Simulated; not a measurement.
# MoCs2F6, PBEsol +U with spin-orbit coupling: a self-consistent calculation at fixed positions

Program: an electronic-structure code (development build), plane waves with its own PAW datasets. The cell is a known structure type with other elements put in, at an estimated volume. It was generated, and needn't be a real material.

## Input

Lengths are in Å, energies in eV and positions fractional. Keys for the starting density, mixing and convergence are left out.

```yaml
crystal:
  lattice:
    - [0.0, 4.51659103, 4.51659103]
    - [4.51659103, 0.0, 4.51659103]
    - [4.51659103, 4.51659103, 0.0]
  atoms:
    - { symbol: Mo, position: [0.0, 0.0, 0.0] }
    - { symbol: Cs, position: [0.25, 0.25, 0.25] }
    - { symbol: Cs, position: [0.75, 0.75, 0.75] }
    - { symbol: F, position: [0.786765943, 0.213234057, 0.213234057] }
    - { symbol: F, position: [0.213234057, 0.786765943, 0.786765943] }
    - { symbol: F, position: [0.213234057, 0.786765943, 0.213234057] }
    - { symbol: F, position: [0.786765943, 0.213234057, 0.786765943] }
    - { symbol: F, position: [0.213234057, 0.213234057, 0.786765943] }
    - { symbol: F, position: [0.786765943, 0.786765943, 0.213234057] }
kpoints:
  mp_grid: { grid: [4, 4, 4], shift: [0.0, 0.0, 0.0] }
magnetization:
  noncollinear: true
  spin_orbit: true
scf:
  occupations: { method: fermi_dirac }
hamiltonian:
  pseudopotentials: { kind: paw_fr }
  xc: pbesol
  hubbard:
    projectors: all-electron-ortho-atomic
    sites: [{ species: Mo, l: d, u_eff: 3.49 }]
basis:
  ecutwfc: 420
```

## Result

- Free energy: -20885.2696 eV per cell, -2320.5855 eV per atom (its zero depends on the PAW datasets)
- Energy extrapolated to zero smearing: -20885.2693 eV per cell
- Valence electrons: 74
- k-points at the start of the run: 36 (the crystal's symmetry wasn't imposed)
- Spin: spinor wavefunctions, with every site's spin moment under 0.01 μB

Electrons near each atom are the smooth valence density's integral over a sphere (radii in Å: Mo 1.40, Cs 1.40, F 0.96). The spheres may overlap, only waves up to 11 Å⁻¹ are summed, and the values aren't ionic charges.

| Atom | Electrons |
|---|---|
| Mo 1 | 13.53 |
| Cs 2 | 6.69 |
| Cs 3 | 6.69 |
| F 4 | 6.73 |
| F 5 | 6.73 |
| F 6 | 6.73 |
| F 7 | 6.73 |
| F 8 | 6.73 |
| F 9 | 6.73 |

Eigenvalues of the Hubbard occupation matrices (spin and orbital together):

- Mo 1 4d: 0.21 0.21 0.21 0.21 0.29 0.29 0.29 0.29 0.98 0.98

Long-wave Fourier components of the smooth valence density, as its integral over the cell times exp(-iG·r), in electrons:

| h k l | d, Å | Re | Im |
|---|---|---|---|
| 0 0 1 | 5.215 | 19.8 | 0.00 |
| 0 1 0 | 5.215 | 19.8 | 0.00 |
| 1 0 0 | 5.215 | 19.8 | 0.00 |
| 1 1 1 | 5.215 | 19.8 | 0.00 |
| 0 1 1 | 4.517 | 13.6 | 0.00 |
| 1 0 1 | 4.517 | 13.7 | 0.00 |
| 1 1 0 | 4.517 | 13.6 | 0.00 |
| 1 2 1 | 3.194 | 5.79 | 0.00 |
| 2 1 1 | 3.194 | 5.81 | 0.00 |
| 0 1 -1 | 3.194 | 5.81 | 0.00 |
| 1 0 -1 | 3.194 | 5.79 | 0.00 |
| 1 1 2 | 3.194 | 5.81 | 0.00 |
| 1 -1 0 | 3.194 | 5.81 | 0.00 |
| 0 1 2 | 2.724 | 4.92 | 0.00 |

A later search on this cell and these settings reached a state 77 meV per atom lower, so the state above isn't the ground state.
